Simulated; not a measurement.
# Cu2Ga2S4, r2SCAN with spin-orbit coupling: a self-consistent calculation at fixed positions

Program: an electronic-structure code (development build), plane waves with its own PAW datasets. The cell matches entry 9009928 of the Crystallography Open Database, at 0.993 times its volume per atom.

## Input

Lengths are in Å, energies in eV and positions fractional. Keys for the starting density, mixing and convergence are left out.

```yaml
crystal:
  lattice:
    - [0.0, 5.338347, 0.0]
    - [5.338347, 0.0, 0.0]
    - [2.669173, 2.669173, -5.227609]
  atoms:
    - { symbol: Cu, position: [0.0, 0.0, 0.0], spin: 1, spin_axis: [0.41395, 0.41395, -0.81073] }
    - { symbol: Cu, position: [0.75, 0.25, 0.5], spin: 1, spin_axis: [0.41395, 0.41395, -0.81073] }
    - { symbol: Ga, position: [0.5, 0.5, 0.0] }
    - { symbol: Ga, position: [0.25, 0.75, 0.5] }
    - { symbol: S, position: [0.375, 0.397, 0.75] }
    - { symbol: S, position: [0.603, 0.125, 0.25] }
    - { symbol: S, position: [0.875, 0.853, 0.75] }
    - { symbol: S, position: [0.147, 0.625, 0.25] }
kpoints:
  mp_grid: { grid: [4, 4, 4], shift: [0.0, 0.0, 0.0] }
magnetization:
  noncollinear: true
  spin_orbit: true
scf:
  occupations: { method: fermi_dirac }
hamiltonian:
  pseudopotentials: { kind: paw_fr }
  xc: r2scan
basis:
  ecutwfc: 500
```

## Result

- Free energy: -24462.1535 eV per cell, -3057.7692 eV per atom (its zero depends on the PAW datasets)
- Energy extrapolated to zero smearing: -24462.1535 eV per cell
- Valence electrons: 88
- k-points at the start of the run: 36
- Spin: spinor wavefunctions, with every site's spin moment under 0.01 μB

Electrons near each atom are the smooth valence density's integral over a sphere (radii in Å: Cu 1.40, Ga 1.40, S 1.32). The spheres may overlap, only waves up to 11 Å⁻¹ are summed, and the values aren't ionic charges.

| Atom | Electrons |
|---|---|
| Cu 1 | 18.65 |
| Cu 2 | 18.65 |
| Ga 3 | 12.59 |
| Ga 4 | 12.59 |
| S 5 | 5.53 |
| S 6 | 5.53 |
| S 7 | 5.53 |
| S 8 | 5.53 |

Long-wave Fourier components of the smooth valence density, as its integral over the cell times exp(-iG·r), in electrons:

| h k l | d, Å | Re | Im |
|---|---|---|---|
| 0 1 0 | 4.754 | 5.19 | -5.19 |
| 1 0 0 | 4.754 | 5.19 | 5.19 |
| 0 1 1 | 4.754 | 5.19 | 5.19 |
| 1 0 1 | 4.754 | 5.19 | -5.19 |
| 1 1 0 | 3.060 | 47.7 | 10.8 |
| 1 -1 1 | 3.060 | 47.7 | 10.8 |
| 1 -1 -1 | 3.060 | 47.7 | -10.8 |
| 1 1 2 | 3.060 | 47.7 | -10.8 |
| 0 1 -1 | 2.918 | 6.08 | 6.08 |
| 1 0 -1 | 2.918 | 6.08 | -6.08 |
| 0 1 2 | 2.918 | 6.08 | -6.08 |
| 1 0 2 | 2.918 | 6.08 | 6.08 |
| 0 2 1 | 2.669 | 36.4 | 0.00 |
| 2 0 1 | 2.669 | 36.4 | 0.00 |

This state isn't known to be the ground state.
